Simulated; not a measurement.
# Ir4N8Ni, PBE: a self-consistent calculation at fixed positions

Program: an electronic-structure code (development build), plane waves with its own PAW datasets. The cell is a crystal's, with a point defect. It was generated, and needn't be a real material.

## Input

Lengths are in Å, energies in eV and positions fractional. Keys for the starting density, mixing and convergence are left out.

```yaml
crystal:
  lattice:
    - [3.774492, 0.011826, -0.009204]
    - [0.0209, 6.662375, -0.013854]
    - [-1.89804, -0.015867, 4.84025]
  atoms:
    - { symbol: Ir, position: [0.341191, 0.374706, 0.174953] }
    - { symbol: Ir, position: [0.646145, 0.850298, 0.29823] }
    - { symbol: Ir, position: [0.666863, 0.66324, 0.811752] }
    - { symbol: Ir, position: [0.401581, 0.187347, 0.733586] }
    - { symbol: "N", position: [0.203228, 0.061455, 0.043999] }
    - { symbol: "N", position: [0.844074, 0.540799, 0.463918] }
    - { symbol: "N", position: [0.817755, 0.963197, 0.952348] }
    - { symbol: "N", position: [0.15977, 0.463708, 0.511154] }
    - { symbol: "N", position: [0.204853, 0.639734, 0.004796] }
    - { symbol: "N", position: [0.700412, 0.142067, 0.468668] }
    - { symbol: "N", position: [0.748773, 0.368656, 0.966816] }
    - { symbol: "N", position: [0.249035, 0.845764, 0.516428] }
    - { symbol: Ni, position: [0.078941, 0.869108, 0.756332] }
kpoints:
  mp_grid: { grid: [5, 3, 4], shift: [0.0, 0.0, 0.5] }
magnetization:
  spin_polarized: false
scf:
  occupations: { method: fermi_dirac }
hamiltonian:
  pseudopotentials: { kind: paw }
  xc: pbe
total_charge: 2
basis:
  ecutwfc: 420
```

## Result

- Free energy: -56671.3525 eV per cell, -4359.3348 eV per atom (its zero depends on the PAW datasets)
- Energy extrapolated to zero smearing: -56671.2378 eV per cell
- Valence electrons: 124
- k-points at the start of the run: 30
- Spin: not polarised

Electrons near each atom are the smooth valence density's integral over a sphere (radii in Å: Ir 1.40, N 1.02, Ni 1.38). The spheres may overlap, only waves up to 11 Å⁻¹ are summed, and the values aren't ionic charges.

| Atom | Electrons |
|---|---|
| Ir 1 | 16.07 |
| Ir 2 | 15.96 |
| Ir 3 | 16.43 |
| Ir 4 | 16.20 |
| N 5 | 4.94 |
| N 6 | 5.34 |
| N 7 | 5.08 |
| N 8 | 5.36 |
| N 9 | 4.99 |
| N 10 | 4.62 |
| N 11 | 4.93 |
| N 12 | 5.06 |
| Ni 13 | 20.24 |

Long-wave Fourier components of the smooth valence density, as its integral over the cell times exp(-iG·r), in electrons:

| h k l | d, Å | Re | Im |
|---|---|---|---|
| 0 1 0 | 6.662 | 6.93 | 12.6 |
| 0 0 1 | 4.836 | 6.18 | 16.7 |
| 0 1 -1 | 3.921 | 4.62 | -11.7 |
| 0 1 1 | 3.906 | -12.1 | 7.80 |
| 1 0 -1 | 3.522 | -4.40 | -13.0 |
| 1 0 0 | 3.511 | -8.49 | -4.31 |
| 0 2 0 | 3.331 | -8.10 | 16.8 |
| 1 1 -1 | 3.123 | 0.57 | -12.2 |
| 1 1 0 | 3.111 | -8.31 | 12.2 |
| 1 -1 -1 | 3.104 | -19.3 | -5.35 |
| 1 -1 0 | 3.100 | 19.0 | -13.2 |
| 0 2 -1 | 2.748 | -13.6 | 7.74 |
| 0 2 1 | 2.738 | 13.9 | -9.57 |
| 1 0 -2 | 2.457 | 29.7 | 2.90 |

This state isn't known to be the ground state.
